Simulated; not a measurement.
# Eu7HAs6, PBE: a self-consistent calculation at fixed positions

Program: an electronic-structure code (development build), plane waves with its own PAW datasets. The cell is a crystal's, with a point defect. It was generated, and needn't be a real material.

## Input

Lengths are in Å, energies in eV and positions fractional. Keys for the starting density, mixing and convergence are left out.

```yaml
crystal:
  lattice:
    - [-4.689848, 4.503318, 4.484229]
    - [4.786536, -4.44363, 4.521229]
    - [4.671586, 4.425368, -4.424541]
  atoms:
    - { symbol: Eu, position: [0.147186, 0.171502, 0.141183] }
    - { symbol: Eu, position: [0.851361, 0.484169, 0.969628] }
    - { symbol: Eu, position: [0.489017, 0.02283, 0.394389] }
    - { symbol: H, position: [0.008888, 0.856251, 0.541937] }
    - { symbol: Eu, position: [0.370058, 0.502938, 0.003432] }
    - { symbol: Eu, position: [0.639557, 0.654924, 0.649611] }
    - { symbol: Eu, position: [0.007893, 0.367854, 0.482684] }
    - { symbol: Eu, position: [0.497901, 0.026377, 0.858732] }
    - { symbol: As, position: [0.274867, 0.6422, 0.395527] }
    - { symbol: As, position: [0.38042, 0.263889, 0.65003] }
    - { symbol: As, position: [0.772816, 0.887786, 0.146754] }
    - { symbol: As, position: [0.117184, 0.772067, 0.86332] }
    - { symbol: As, position: [0.617698, 0.386479, 0.246861] }
    - { symbol: As, position: [0.857118, 0.100715, 0.696464] }
kpoints:
  mp_grid: { grid: [3, 3, 3], shift: [0.0, 0.5, 0.0] }
magnetization:
  spin_polarized: false
scf:
  occupations: { method: fermi_dirac }
  lower_state_search: "off"
hamiltonian:
  pseudopotentials: { kind: paw }
  xc: pbe
basis:
  ecutwfc: 420
```

## Result

- Free energy: -90483.9524 eV per cell, -6463.1395 eV per atom (its zero depends on the PAW datasets)
- Energy extrapolated to zero smearing: -90481.0184 eV per cell
- Valence electrons: 210
- k-points at the start of the run: 14
- Spin: not polarised

Electrons near each atom are the smooth valence density's integral over a sphere (radii in Å: Eu 1.40, H 0.66, As 1.40). The spheres may overlap, only waves up to 11 Å⁻¹ are summed, and the values aren't ionic charges.

| Atom | Electrons |
|---|---|
| Eu 1 | 14.73 |
| Eu 2 | 14.71 |
| Eu 3 | 14.78 |
| H 4 | 0.46 |
| Eu 5 | 14.75 |
| Eu 6 | 14.73 |
| Eu 7 | 14.71 |
| Eu 8 | 14.71 |
| As 9 | 14.14 |
| As 10 | 14.11 |
| As 11 | 13.92 |
| As 12 | 13.97 |
| As 13 | 14.07 |
| As 14 | 14.03 |

Long-wave Fourier components of the smooth valence density, as its integral over the cell times exp(-iG·r), in electrons:

| h k l | d, Å | Re | Im |
|---|---|---|---|
| 0 1 0 | 6.590 | -7.63 | -14.2 |
| 1 -1 0 | 6.505 | -2.69 | 7.21 |
| 0 0 1 | 6.478 | 5.86 | 5.34 |
| 1 0 -1 | 6.453 | 13.7 | 2.10 |
| 1 0 0 | 6.382 | -17.1 | 0.16 |
| 0 1 -1 | 6.298 | 5.55 | 2.69 |
| 1 -1 -1 | 4.728 | 5.87 | -12.9 |
| 1 1 -1 | 4.502 | 10.1 | 9.13 |
| 1 -1 1 | 4.464 | 18.6 | -19.6 |
| 0 1 1 | 3.821 | -5.43 | 15.5 |
| 1 -2 0 | 3.814 | -4.43 | 14.2 |
| 2 -1 -1 | 3.778 | 2.16 | -1.43 |
| 1 0 -2 | 3.749 | -10.7 | -10.6 |
| 1 1 0 | 3.739 | -7.64 | 7.01 |

This state isn't known to be the ground state.
